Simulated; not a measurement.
# Yb4Bi2Ge4, PBE: a self-consistent calculation at fixed positions

Program: an electronic-structure code (development build), plane waves with its own PAW datasets. The cell is a known structure type with other elements put in, then strained and with its atoms displaced. It was generated, and needn't be a real material.

## Input

Lengths are in Å, energies in eV and positions fractional. Keys for the starting density, mixing and convergence are left out.

```yaml
crystal:
  lattice:
    - [7.150891, 0.135916, -0.052269]
    - [0.135916, 7.427972, -0.049239]
    - [-0.031242, -0.029431, 4.290762]
  atoms:
    - { symbol: Yb, position: [0.199998, 0.669253, 0.480572] }
    - { symbol: Yb, position: [0.312458, 0.182462, 0.537453] }
    - { symbol: Yb, position: [0.811814, 0.313622, 0.484568] }
    - { symbol: Yb, position: [0.665994, 0.864391, 0.482963] }
    - { symbol: Bi, position: [0.99096, 0.024745, 0.995356] }
    - { symbol: Bi, position: [0.500133, 0.487014, 0.961209] }
    - { symbol: Ge, position: [0.407444, 0.872935, 0.949633] }
    - { symbol: Ge, position: [0.170493, 0.392968, 0.023257] }
    - { symbol: Ge, position: [0.602944, 0.157412, 0.963845] }
    - { symbol: Ge, position: [0.854043, 0.58732, 0.005794] }
kpoints:
  mp_grid: { grid: [3, 3, 4], shift: [0.5, 0.0, 0.0] }
magnetization:
  spin_polarized: false
scf:
  occupations: { method: fermi_dirac }
  lower_state_search: "off"
hamiltonian:
  pseudopotentials: { kind: paw }
  xc: pbe
basis:
  ecutwfc: 420
```

## Result

- Free energy: -97156.2555 eV per cell, -9715.6255 eV per atom (its zero depends on the PAW datasets)
- Energy extrapolated to zero smearing: -97156.0501 eV per cell
- Valence electrons: 182
- k-points at the start of the run: 19
- Spin: not polarised

Electrons near each atom are the smooth valence density's integral over a sphere (radii in Å: Yb 1.40, Bi 1.40, Ge 1.40). The spheres may overlap, only waves up to 11 Å⁻¹ are summed, and the values aren't ionic charges.

| Atom | Electrons |
|---|---|
| Yb 1 | 22.03 |
| Yb 2 | 22.18 |
| Yb 3 | 22.10 |
| Yb 4 | 22.10 |
| Bi 5 | 12.92 |
| Bi 6 | 13.16 |
| Ge 7 | 13.11 |
| Ge 8 | 13.21 |
| Ge 9 | 13.29 |
| Ge 10 | 12.98 |

Long-wave Fourier components of the smooth valence density, as its integral over the cell times exp(-iG·r), in electrons:

| h k l | d, Å | Re | Im |
|---|---|---|---|
| 0 1 0 | 7.424 | -0.81 | -10.6 |
| 1 0 0 | 7.147 | -11.5 | -1.53 |
| 1 1 0 | 5.247 | -13.0 | 4.05 |
| 1 -1 0 | 5.056 | -19.5 | 8.14 |
| 0 0 1 | 4.290 | -11.1 | 5.17 |
| 0 1 -1 | 3.736 | -12.6 | -6.75 |
| 0 2 0 | 3.712 | -15.6 | 2.43 |
| 1 0 -1 | 3.702 | -5.99 | 11.4 |
| 0 1 1 | 3.694 | -2.99 | 4.26 |
| 1 0 1 | 3.655 | 2.96 | -8.18 |
| 2 0 0 | 3.573 | -31.9 | 1.04 |
| 1 1 -1 | 3.354 | 5.15 | -1.39 |
| 1 2 0 | 3.345 | -19.6 | -3.49 |
| 1 1 1 | 3.290 | 8.92 | -3.90 |

This state isn't known to be the ground state.
